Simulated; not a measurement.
# Bi2YIO4, PBE with spin-orbit coupling: a self-consistent calculation at fixed positions

Program: an electronic-structure code (development build), plane waves with its own PAW datasets. The cell is strained, with displaced atoms. It was generated, and needn't be a real material.

## Input

Lengths are in Å, energies in eV and positions fractional. Keys for the starting density, mixing and convergence are left out.

```yaml
crystal:
  lattice:
    - [3.884993, -0.040731, -0.056622]
    - [-0.040731, 3.985584, -0.036188]
    - [-0.138763, -0.088684, 9.577555]
  atoms:
    - { symbol: Bi, position: [0.529069, 0.519525, 0.725259] }
    - { symbol: Bi, position: [0.458854, 0.513026, 0.251292] }
    - { symbol: "Y", position: [0.03121, 0.97334, 0.998172] }
    - { symbol: I, position: [0.987059, 0.007672, 0.487398] }
    - { symbol: O, position: [0.48585, 0.959934, 0.866788] }
    - { symbol: O, position: [0.97104, 0.494535, 0.862687] }
    - { symbol: O, position: [0.503852, 0.991341, 0.133944] }
    - { symbol: O, position: [0.998224, 0.509378, 0.145438] }
kpoints:
  mp_grid: { grid: [5, 5, 2], shift: [0.5, 0.0, 0.5] }
magnetization:
  noncollinear: true
  spin_orbit: true
scf:
  occupations: { method: methfessel_paxton, width: 0.0708 }
hamiltonian:
  pseudopotentials: { kind: paw_fr }
  xc: pbe
basis:
  ecutwfc: 420
```

## Result

- Free energy: -38515.6489 eV per cell, -4814.4561 eV per atom (its zero depends on the PAW datasets)
- Energy extrapolated to zero smearing: -38515.6489 eV per cell
- Valence electrons: 82
- k-points at the start of the run: 25
- Spin: spinor wavefunctions, with every site's spin moment under 0.01 μB

Electrons near each atom are the smooth valence density's integral over a sphere (radii in Å: Bi 1.40, Y 1.40, I 1.40, O 0.95). The spheres may overlap, only waves up to 11 Å⁻¹ are summed, and the values aren't ionic charges.

| Atom | Electrons |
|---|---|
| Bi 1 | 12.70 |
| Bi 2 | 12.85 |
| Y 3 | 9.00 |
| I 4 | 15.12 |
| O 5 | 5.65 |
| O 6 | 5.65 |
| O 7 | 5.68 |
| O 8 | 5.72 |

Long-wave Fourier components of the smooth valence density, as the integral over the cell of the density times exp(-iG·r), in electrons:

| h k l | d, Å | Re | Im |
|---|---|---|---|
| 0 0 1 | 9.573 | 7.02 | -1.53 |
| 0 0 2 | 4.787 | -3.93 | -0.72 |
| 0 1 0 | 3.984 | -0.75 | 4.27 |
| 1 0 0 | 3.883 | -0.36 | -0.38 |
| 0 1 -1 | 3.703 | -2.72 | 3.25 |
| 0 1 1 | 3.654 | -4.23 | 1.90 |
| 1 0 -1 | 3.636 | -0.09 | -0.93 |
| 1 0 1 | 3.562 | -8.21 | -3.04 |
| 0 0 3 | 3.191 | -16.7 | -0.66 |
| 0 1 -2 | 3.091 | 32.4 | -5.14 |
| 1 0 -2 | 3.060 | 29.7 | -3.67 |
| 0 1 2 | 3.034 | 31.5 | 2.44 |
| 1 0 2 | 2.973 | 29.0 | 4.25 |
| 1 -1 0 | 2.811 | 11.0 | 1.56 |

This state isn't known to be the ground state.
